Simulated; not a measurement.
# Au24Ag8, PBEsol: a self-consistent calculation at fixed positions

Program: an electronic-structure code (development build), plane waves with its own PAW datasets. The cell is a slab in vacuum. It was generated, and needn't be a real material.

## Input

Lengths are in Å, energies in eV and positions fractional. Keys for the starting density, mixing and convergence are left out.

```yaml
crystal:
  lattice:
    - [4.042818, 0.0, 0.0]
    - [0.036241, -5.665427, 0.0]
    - [0.0, 0.0, 38.61987062]
  atoms:
    - { symbol: Au, position: [0.022577, 0.121346, 0.26034821] }
    - { symbol: Au, position: [0.018776, 0.614355, 0.33783151] }
    - { symbol: Au, position: [0.020073, 0.144355, 0.41183083] }
    - { symbol: Au, position: [0.04298, 0.686612, 0.48117698] }
    - { symbol: Au, position: [0.028289, 0.186004, 0.54675753] }
    - { symbol: Au, position: [0.039413, 0.669813, 0.62555538] }
    - { symbol: Au, position: [0.064231, 0.16574, 0.70195761] }
    - { symbol: Au, position: [0.088984, 0.688455, 0.77990605] }
    - { symbol: Au, position: [0.537301, 0.393797, 0.22009395] }
    - { symbol: Au, position: [0.511785, 0.861124, 0.2940633] }
    - { symbol: Au, position: [0.492981, 0.401725, 0.36953525] }
    - { symbol: Au, position: [0.51664, 0.905785, 0.43690911] }
    - { symbol: Au, position: [0.554937, 0.397237, 0.51890842] }
    - { symbol: Au, position: [0.547122, 0.865859, 0.59752367] }
    - { symbol: Au, position: [0.57406, 0.387888, 0.66691615] }
    - { symbol: Au, position: [0.607567, 0.938788, 0.74340922] }
    - { symbol: Au, position: [0.511077, 0.884721, 0.22173737] }
    - { symbol: Au, position: [0.535873, 0.40136, 0.29377077] }
    - { symbol: Au, position: [0.549712, 0.9002, 0.37462813] }
    - { symbol: Au, position: [0.512069, 0.425873, 0.44432949] }
    - { symbol: Au, position: [0.523081, 0.905261, 0.51817437] }
    - { symbol: Au, position: [0.557504, 0.412917, 0.59015326] }
    - { symbol: Au, position: [0.607466, 0.919695, 0.66629476] }
    - { symbol: Au, position: [0.616553, 0.461398, 0.7419584] }
    - { symbol: Ag, position: [0.03206, 0.633331, 0.25992395] }
    - { symbol: Ag, position: [0.036931, 0.16564, 0.33246973] }
    - { symbol: Ag, position: [0.052343, 0.624202, 0.40985946] }
    - { symbol: Ag, position: [0.052289, 0.14306, 0.47704436] }
    - { symbol: Ag, position: [0.03558, 0.654393, 0.55910089] }
    - { symbol: Ag, position: [0.017305, 0.158492, 0.62484405] }
    - { symbol: Ag, position: [0.051488, 0.64636, 0.70312045] }
    - { symbol: Ag, position: [0.065131, 0.183545, 0.77347863] }
kpoints:
  mp_grid: { grid: [5, 3, 1], shift: [0.0, 0.5, 0.0] }
magnetization:
  spin_polarized: false
scf:
  occupations: { method: fermi_dirac }
  lower_state_search: "off"
hamiltonian:
  pseudopotentials: { kind: paw }
  xc: pbesol
efield:
  axis: 3
  dipole_correction: true
  amplitude: -0.228
basis:
  ecutwfc: 420
```

## Result

- Free energy: -372341.0755 eV per cell, -11635.6586 eV per atom (its zero depends on the PAW datasets)
- Energy extrapolated to zero smearing: -372340.9353 eV per cell
- Valence electrons: 608
- k-points at the start of the run: 8
- Spin: not polarised

Electrons near each atom are the smooth valence density's integral over a sphere (radii in Å: Au 1.40, Ag 1.40). The spheres may overlap, only waves up to 11 Å⁻¹ are summed, and the values aren't ionic charges.

| Atom | Electrons |
|---|---|
| Au 1 | 17.87 |
| Au 2 | 17.99 |
| Au 3 | 18.09 |
| Au 4 | 17.94 |
| Au 5 | 18.03 |
| Au 6 | 18.11 |
| Au 7 | 17.95 |
| Au 8 | 17.77 |
| Au 9 | 17.72 |
| Au 10 | 17.92 |
| Au 11 | 18.01 |
| Au 12 | 18.20 |
| Au 13 | 18.02 |
| Au 14 | 18.12 |
| Au 15 | 17.93 |
| Au 16 | 17.91 |
| Au 17 | 17.76 |
| Au 18 | 17.96 |
| Au 19 | 18.02 |
| Au 20 | 18.00 |
| Au 21 | 17.91 |
| Au 22 | 18.02 |
| Au 23 | 17.98 |
| Au 24 | 17.94 |
| Ag 25 | 18.21 |
| Ag 26 | 18.20 |
| Ag 27 | 18.39 |
| Ag 28 | 18.35 |
| Ag 29 | 18.32 |
| Ag 30 | 18.23 |
| Ag 31 | 18.22 |
| Ag 32 | 18.12 |

Long-wave Fourier components of the smooth valence density, as its integral over the cell times exp(-iG·r), in electrons:

| h k l | d, Å | Re | Im |
|---|---|---|---|
| 0 0 1 | 38.620 | -313 | -1.36 |
| 0 0 2 | 19.310 | -85.9 | 1.79 |
| 0 0 3 | 12.873 | 65.1 | -3.51 |
| 0 0 4 | 9.655 | 72.5 | 4.84 |
| 0 0 5 | 7.724 | 2.64 | -4.50 |
| 0 0 6 | 6.437 | -64.8 | 4.79 |
| 0 1 0 | 5.665 | -10.1 | 4.68 |
| 0 1 1 | 5.605 | 4.41 | 3.17 |
| 0 1 -1 | 5.605 | 5.29 | -4.65 |
| 0 0 7 | 5.517 | -13.1 | -1.07 |
| 0 1 2 | 5.436 | 4.51 | -2.73 |
| 0 1 -2 | 5.436 | 2.20 | -0.29 |
| 0 1 3 | 5.186 | -10.0 | -8.20 |
| 0 1 -3 | 5.186 | -1.59 | 4.36 |

This state isn't known to be the ground state.
